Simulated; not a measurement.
# Se2Ge2Hf2Zn, r2SCAN: a self-consistent calculation at fixed positions

Program: an electronic-structure code (development build), plane waves with its own PAW datasets. The cell is a crystal's, with a point defect. It was generated, and needn't be a real material.

## Input

Lengths are in Å, energies in eV and positions fractional. Keys for the starting density, mixing and convergence are left out.

```yaml
crystal:
  lattice:
    - [3.746772, 0.002165, -0.000544]
    - [0.002165, 3.754373, -0.00233]
    - [-0.001208, -0.005179, 8.329074]
  atoms:
    - { symbol: Se, position: [0.006186, 0.515881, 0.640136] }
    - { symbol: Se, position: [0.478179, 0.984043, 0.38404] }
    - { symbol: Ge, position: [0.965456, 0.000998, 0.995327] }
    - { symbol: Ge, position: [0.471853, 0.493489, 0.980643] }
    - { symbol: Hf, position: [0.977883, 0.567912, 0.239897] }
    - { symbol: Hf, position: [0.477869, 0.005885, 0.73377] }
    - { symbol: Zn, position: [0.560411, 0.086666, 0.166664] }
kpoints:
  mp_grid: { grid: [5, 5, 2], shift: [0.0, 0.5, 0.5] }
magnetization:
  spin_polarized: false
scf:
  occupations: { method: fermi_dirac }
  lower_state_search: "off"
hamiltonian:
  pseudopotentials: { kind: paw }
  xc: r2scan
basis:
  ecutwfc: 500
```

## Result

- Free energy: -54352.9499 eV per cell, -7764.7071 eV per atom (its zero depends on the PAW datasets)
- Energy extrapolated to zero smearing: -54352.8833 eV per cell
- Valence electrons: 124
- k-points at the start of the run: 25
- Spin: not polarised

Electrons near each atom are the smooth valence density's integral over a sphere (radii in Å: Se 1.40, Ge 1.40, Hf 1.40, Zn 1.40). The spheres may overlap, only waves up to 11 Å⁻¹ are summed, and the values aren't ionic charges.

| Atom | Electrons |
|---|---|
| Se 1 | 15.21 |
| Se 2 | 15.83 |
| Ge 3 | 13.66 |
| Ge 4 | 13.52 |
| Hf 5 | 24.23 |
| Hf 6 | 23.95 |
| Zn 7 | 13.23 |

Long-wave Fourier components of the smooth valence density, as its integral over the cell times exp(-iG·r), in electrons:

| h k l | d, Å | Re | Im |
|---|---|---|---|
| 0 0 1 | 8.329 | 10.2 | -6.31 |
| 0 0 2 | 4.165 | -24.2 | -11.7 |
| 0 1 0 | 3.754 | 9.68 | 4.60 |
| 1 0 0 | 3.747 | -8.56 | 1.77 |
| 0 1 -1 | 3.424 | -4.73 | -15.2 |
| 0 1 1 | 3.421 | 4.10 | 7.37 |
| 1 0 -1 | 3.417 | -7.48 | 18.0 |
| 1 0 1 | 3.417 | 7.67 | -9.89 |
| 0 1 -2 | 2.790 | 1.45 | -16.1 |
| 0 1 2 | 2.787 | -4.10 | 6.85 |
| 1 0 -2 | 2.786 | -3.11 | 13.3 |
| 1 0 2 | 2.785 | 4.36 | -15.7 |
| 0 0 3 | 2.776 | 26.4 | 1.06 |
| 1 1 0 | 2.654 | -37.9 | 12.1 |

This state isn't known to be the ground state.
